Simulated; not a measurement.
# Pb2Ba6O2, PBE: a self-consistent calculation at fixed positions

Program: an electronic-structure code (development build), plane waves with its own PAW datasets. The cell is strained, with displaced atoms. It was generated, and needn't be a real material.

## Input

Lengths are in Å, energies in eV and positions fractional. Keys for the starting density, mixing and convergence are left out.

```yaml
crystal:
  lattice:
    - [10.588702, 0.064903, 0.1645]
    - [0.032452, 5.434162, 0.08997]
    - [0.08225, 0.08997, 5.463664]
  atoms:
    - { symbol: Pb, position: [0.250153, 0.503281, 0.496293] }
    - { symbol: Pb, position: [0.744344, 0.498957, 0.494575] }
    - { symbol: Ba, position: [0.250096, 0.977123, 0.005897] }
    - { symbol: Ba, position: [0.740862, 0.001626, 0.011612] }
    - { symbol: Ba, position: [0.995143, 0.490835, 0.98955] }
    - { symbol: Ba, position: [0.496199, 0.506894, 0.004968] }
    - { symbol: Ba, position: [0.001637, 0.996844, 0.492741] }
    - { symbol: Ba, position: [0.496829, 0.001262, 0.514822] }
    - { symbol: O, position: [0.000578, 0.99572, 0.998622] }
    - { symbol: O, position: [0.506794, 0.99422, 0.986174] }
kpoints:
  mp_grid: { grid: [2, 4, 4], shift: [0.0, 0.5, 0.5] }
magnetization:
  spin_polarized: false
scf:
  occupations: { method: fermi_dirac }
  lower_state_search: "off"
hamiltonian:
  pseudopotentials: { kind: paw }
  xc: pbe
basis:
  ecutwfc: 420
```

## Result

- Free energy: -60653.5401 eV per cell, -6065.3540 eV per atom (its zero depends on the PAW datasets)
- Energy extrapolated to zero smearing: -60653.5118 eV per cell
- Valence electrons: 100
- k-points at the start of the run: 16
- Spin: not polarised

Electrons near each atom are the smooth valence density's integral over a sphere (radii in Å: Pb 1.40, Ba 1.40, O 0.95). The spheres may overlap, only waves up to 11 Å⁻¹ are summed, and the values aren't ionic charges.

| Atom | Electrons |
|---|---|
| Pb 1 | 12.11 |
| Pb 2 | 12.10 |
| Ba 3 | 7.43 |
| Ba 4 | 7.44 |
| Ba 5 | 7.41 |
| Ba 6 | 7.42 |
| Ba 7 | 7.41 |
| Ba 8 | 7.42 |
| O 9 | 5.60 |
| O 10 | 5.63 |

Long-wave Fourier components of the smooth valence density, as its integral over the cell times exp(-iG·r), in electrons:

| h k l | d, Å | Re | Im |
|---|---|---|---|
| 1 0 0 | 10.585 | -1.00 | 0.01 |
| 0 0 1 | 5.460 | 1.91 | -0.31 |
| 0 1 0 | 5.432 | 1.86 | 1.42 |
| 2 0 0 | 5.292 | 1.87 | -1.23 |
| 1 0 1 | 4.913 | 0.36 | -0.22 |
| 1 1 0 | 4.855 | 1.33 | -0.45 |
| 1 -1 0 | 4.810 | -1.20 | 0.57 |
| 1 0 -1 | 4.793 | -0.27 | 1.11 |
| 0 1 1 | 3.915 | 19.5 | 1.31 |
| 2 0 1 | 3.859 | 19.3 | 2.03 |
| 2 1 0 | 3.812 | 19.3 | -1.29 |
| 0 1 -1 | 3.789 | 19.1 | 0.14 |
| 2 -1 0 | 3.769 | 19.2 | -0.37 |
| 2 0 -1 | 3.744 | 19.1 | -1.90 |

This state isn't known to be the ground state.
